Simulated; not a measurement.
# Ag4Ta2Se8K2, a composed functional: a self-consistent calculation at fixed positions

Program: an electronic-structure code (development build), plane waves with its own PAW datasets. The cell is a slab in vacuum. It was generated, and needn't be a real material.

## Input

Lengths are in Å, energies in eV and positions fractional. Keys for the starting density, mixing and convergence are left out.

```yaml
crystal:
  lattice:
    - [5.816544, 0.0, 0.0]
    - [2.958959, -12.725576, 0.0]
    - [0.0, 0.0, 22.09405867]
  atoms:
    - { symbol: Ag, position: [0.863531, 0.038614, 0.483923] }
    - { symbol: Ag, position: [0.174658, 0.575709, 0.49632591] }
    - { symbol: Ta, position: [0.341799, 0.065964, 0.50434687] }
    - { symbol: Ta, position: [0.610837, 0.599636, 0.51039998] }
    - { symbol: Se, position: [0.592309, 0.172365, 0.54324583] }
    - { symbol: Se, position: [0.958742, 0.46136, 0.45323827] }
    - { symbol: K, position: [0.009047, 0.294753, 0.61528119] }
    - { symbol: K, position: [0.521032, 0.334747, 0.40451607] }
    - { symbol: Se, position: [0.660365, 0.925143, 0.44033986] }
    - { symbol: Se, position: [0.789268, 0.718045, 0.5746729] }
    - { symbol: Ag, position: [0.4029, 0.010771, 0.38471881] }
    - { symbol: Ag, position: [0.418371, 0.821334, 0.50465525] }
    - { symbol: Se, position: [0.086697, 0.145159, 0.42690655] }
    - { symbol: Se, position: [0.429262, 0.488405, 0.59187816] }
    - { symbol: Se, position: [0.186863, 0.944078, 0.56432216] }
    - { symbol: Se, position: [0.356816, 0.710056, 0.44545244] }
kpoints:
  mp_grid: { grid: [3, 2, 1], shift: [0.5, 0.0, 0.0] }
magnetization:
  spin_polarized: false
scf:
  occupations: { method: fermi_dirac, width: 0.0231 }
  lower_state_search: "off"
hamiltonian:
  pseudopotentials: { kind: paw }
  xc: { exchange: { pbe: 0.67, rpbe: 0.33 }, correlation: pbe }
efield:
  axis: 3
  dipole_correction: true
basis:
  ecutwfc: 420
```

## Result

- Free energy: -97094.5576 eV per cell, -6068.4098 eV per atom (its zero depends on the PAW datasets)
- Energy extrapolated to zero smearing: -97094.5576 eV per cell
- Valence electrons: 248
- k-points at the start of the run: 4
- Spin: not polarised

Electrons near each atom are the smooth valence density's integral over a sphere (radii in Å: Ag 1.40, Ta 1.40, Se 1.40, K 1.40). The spheres may overlap, only waves up to 11 Å⁻¹ are summed, and the values aren't ionic charges.

| Atom | Electrons |
|---|---|
| Ag 1 | 18.43 |
| Ag 2 | 18.28 |
| Ta 3 | 11.41 |
| Ta 4 | 11.20 |
| Se 5 | 15.18 |
| Se 6 | 15.10 |
| K 7 | 7.77 |
| K 8 | 7.77 |
| Se 9 | 15.74 |
| Se 10 | 14.96 |
| Ag 11 | 18.55 |
| Ag 12 | 18.80 |
| Se 13 | 15.35 |
| Se 14 | 14.92 |
| Se 15 | 15.29 |
| Se 16 | 15.84 |

Long-wave Fourier components of the smooth valence density, as its integral over the cell times exp(-iG·r), in electrons:

| h k l | d, Å | Re | Im |
|---|---|---|---|
| 0 0 1 | 22.094 | -227 | -8.56 |
| 0 1 0 | 12.726 | 30.1 | 18.4 |
| 0 0 2 | 11.047 | 171 | 14.2 |
| 0 1 1 | 11.027 | -31.2 | -38.9 |
| 0 1 -1 | 11.027 | -22.6 | -1.80 |
| 0 1 2 | 8.342 | 26.3 | 52.1 |
| 0 1 -2 | 8.342 | 11.3 | -2.63 |
| 0 0 3 | 7.365 | -100 | -15.5 |
| 0 1 3 | 6.374 | -18.0 | -50.2 |
| 0 1 -3 | 6.374 | -0.96 | -5.94 |
| 0 2 0 | 6.363 | 41.3 | -27.5 |
| 0 2 1 | 6.114 | -39.8 | 16.1 |
| 0 2 -1 | 6.114 | -34.8 | 39.7 |
| 1 1 0 | 5.675 | -4.58 | -23.7 |

This state isn't known to be the ground state.
